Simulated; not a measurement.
# SrGa4, PBE: a self-consistent calculation at fixed positions

Program: an electronic-structure code (development build), plane waves with its own PAW datasets. The cell matches entry 2206349 of the Crystallography Open Database, at 0.983 times its volume per atom.

## Input

Lengths are in Å, energies in eV and positions fractional. Keys for the starting density, mixing and convergence are left out.

```yaml
crystal:
  lattice:
    - [0.0, 4.422592, 0.0]
    - [4.422592, 0.0, 0.0]
    - [2.211296, 2.211296, -5.335074]
  atoms:
    - { symbol: Sr, position: [0.0, 0.0, 0.0] }
    - { symbol: Ga, position: [0.75, 0.25, 0.5] }
    - { symbol: Ga, position: [0.25, 0.75, 0.5] }
    - { symbol: Ga, position: [0.38299, 0.38299, 0.23402] }
    - { symbol: Ga, position: [0.61701, 0.61701, 0.76598] }
kpoints:
  mp_grid: { grid: [5, 5, 4], shift: [0.5, 0.5, 0.0] }
magnetization:
  spin_polarized: false
scf:
  occupations: { method: gaussian, width: 0.0126 }
  lower_state_search: "off"
hamiltonian:
  pseudopotentials: { kind: paw }
  xc: pbe
basis:
  ecutwfc: 420
```

## Result

- Free energy: -18678.2834 eV per cell, -3735.6567 eV per atom (its zero depends on the PAW datasets)
- Energy extrapolated to zero smearing: -18678.2834 eV per cell
- Valence electrons: 62
- k-points at the start of the run: 33
- Spin: not polarised

Electrons near each atom are the smooth valence density's integral over a sphere (radii in Å: Sr 1.40, Ga 1.40). The spheres may overlap, only waves up to 11 Å⁻¹ are summed, and the values aren't ionic charges.

| Atom | Electrons |
|---|---|
| Sr 1 | 8.02 |
| Ga 2 | 12.07 |
| Ga 3 | 12.07 |
| Ga 4 | 12.18 |
| Ga 5 | 12.18 |

Long-wave Fourier components of the smooth valence density, as its integral over the cell times exp(-iG·r), in electrons:

| h k l | d, Å | Re | Im |
|---|---|---|---|
| 0 0 1 | 5.335 | -13.0 | 0.00 |
| 0 1 0 | 4.086 | -9.38 | 0.00 |
| 0 1 1 | 4.086 | -9.38 | 0.00 |
| 1 0 0 | 4.086 | -9.38 | 0.00 |
| 1 0 1 | 4.086 | -9.38 | 0.00 |
| 1 1 1 | 3.127 | 4.74 | 0.00 |
| 1 -1 0 | 3.127 | 4.77 | 0.00 |
| 0 1 -1 | 2.772 | 14.5 | 0.00 |
| 1 0 -1 | 2.772 | 14.5 | 0.00 |
| 0 1 2 | 2.772 | 14.5 | 0.00 |
| 1 0 2 | 2.772 | 14.5 | 0.00 |
| 1 1 0 | 2.698 | 22.8 | 0.00 |
| 1 1 2 | 2.698 | 22.8 | 0.00 |
| 1 -1 1 | 2.698 | 22.8 | 0.00 |

This state isn't known to be the ground state.
